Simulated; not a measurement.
# Mn2Rb2, PBE +U: a self-consistent calculation at fixed positions

Program: an electronic-structure code (development build), plane waves with its own PAW datasets. The cell is a known structure type with other elements put in, then strained and with its atoms displaced. It was generated, and needn't be a real material.

## Input

Lengths are in Å, energies in eV and positions fractional. Keys for the starting density, mixing and convergence are left out.

```yaml
crystal:
  lattice:
    - [4.635768, -0.004572, -0.018092]
    - [-2.321843, 3.952058, 0.02916]
    - [-0.025749, 0.033056, 6.588264]
  atoms:
    - { symbol: Mn, position: [0.002118, 0.045472, 0.97755], spin: 4.5, spin_axis: [0.44511, 0.00406, 0.89547] }
    - { symbol: Mn, position: [0.985167, 0.994931, 0.495909], spin: 4.5, spin_axis: [0.4493, -0.00492, -0.89337] }
    - { symbol: Rb, position: [0.324993, 0.658496, 0.23879] }
    - { symbol: Rb, position: [0.65367, 0.343582, 0.736775] }
kpoints:
  mp_grid: { grid: [5, 5, 3], shift: [0.0, 0.5, 0.5] }
magnetization:
  noncollinear: true
  spin_orbit: false
scf:
  occupations: { method: fermi_dirac }
hamiltonian:
  pseudopotentials: { kind: paw }
  xc: pbe
  hubbard:
    projectors: all-electron-ortho-atomic
    sites: [{ species: Mn, l: d, u_eff: 2.62 }]
basis:
  ecutwfc: 420
```

## Result

- Free energy: -14324.3254 eV per cell, -3581.0813 eV per atom (its zero depends on the PAW datasets)
- Energy extrapolated to zero smearing: -14324.2931 eV per cell
- Valence electrons: 48
- k-points at the start of the run: 75
- Spin: spinor wavefunctions
- Total spin moment of the cell: about (0.0, 0.0, -0.1) μB

Electrons near each atom are the smooth valence density's integral over a sphere (radii in Å: Mn 1.40, Rb 1.40). The spheres may overlap, only waves up to 11 Å⁻¹ are summed, and the values aren't ionic charges. The spin moments are the program's own, under a smooth weight round each atom that overlaps its neighbours', so an atom can show some of a neighbour's spin and they needn't add up to the total.

| Atom | Electrons | Spin moment (x, y, z), μB |
|---|---|---|
| Mn 1 | 13.98 | 0.00, 0.02, 3.59 |
| Mn 2 | 13.95 | 0.01, -0.02, -3.73 |
| Rb 3 | 7.55 | 0.00, 0.00, 0.00 |
| Rb 4 | 7.57 | 0.00, 0.00, 0.00 |

Eigenvalues of the Hubbard occupation matrices (spin and orbital together):

- Mn 1 3d: 0.01 0.01 0.01 0.03 0.79 0.98 0.98 0.99 0.99 0.99
- Mn 2 3d: 0.01 0.01 0.01 0.01 0.67 0.97 0.99 0.99 0.99 0.99

Long-wave Fourier components of the smooth valence density, as its integral over the cell times exp(-iG·r), in electrons:

| h k l | d, Å | Re | Im |
|---|---|---|---|
| 0 0 1 | 6.588 | -0.18 | 1.57 |
| 1 -1 0 | 4.001 | 18.7 | 3.62 |
| 1 0 0 | 3.995 | 18.3 | 0.57 |
| 0 1 0 | 3.950 | 17.3 | -2.94 |
| 1 -1 -1 | 3.438 | -8.79 | 1.08 |
| 1 0 -1 | 3.418 | 8.22 | -2.55 |
| 1 0 1 | 3.413 | -8.14 | -1.07 |
| 0 1 1 | 3.403 | 7.91 | -1.67 |
| 1 -1 1 | 3.402 | 7.68 | 4.81 |
| 0 1 -1 | 3.373 | -8.75 | -4.02 |
| 0 0 2 | 3.294 | 12.1 | 2.18 |
| 1 -1 -2 | 2.558 | 21.5 | -0.23 |
| 1 0 -2 | 2.543 | 21.4 | -2.61 |
| 0 1 2 | 2.542 | 21.8 | 1.23 |

A later search on this cell and these settings reached a state 1.7 meV per atom lower, so the state above isn't the ground state.
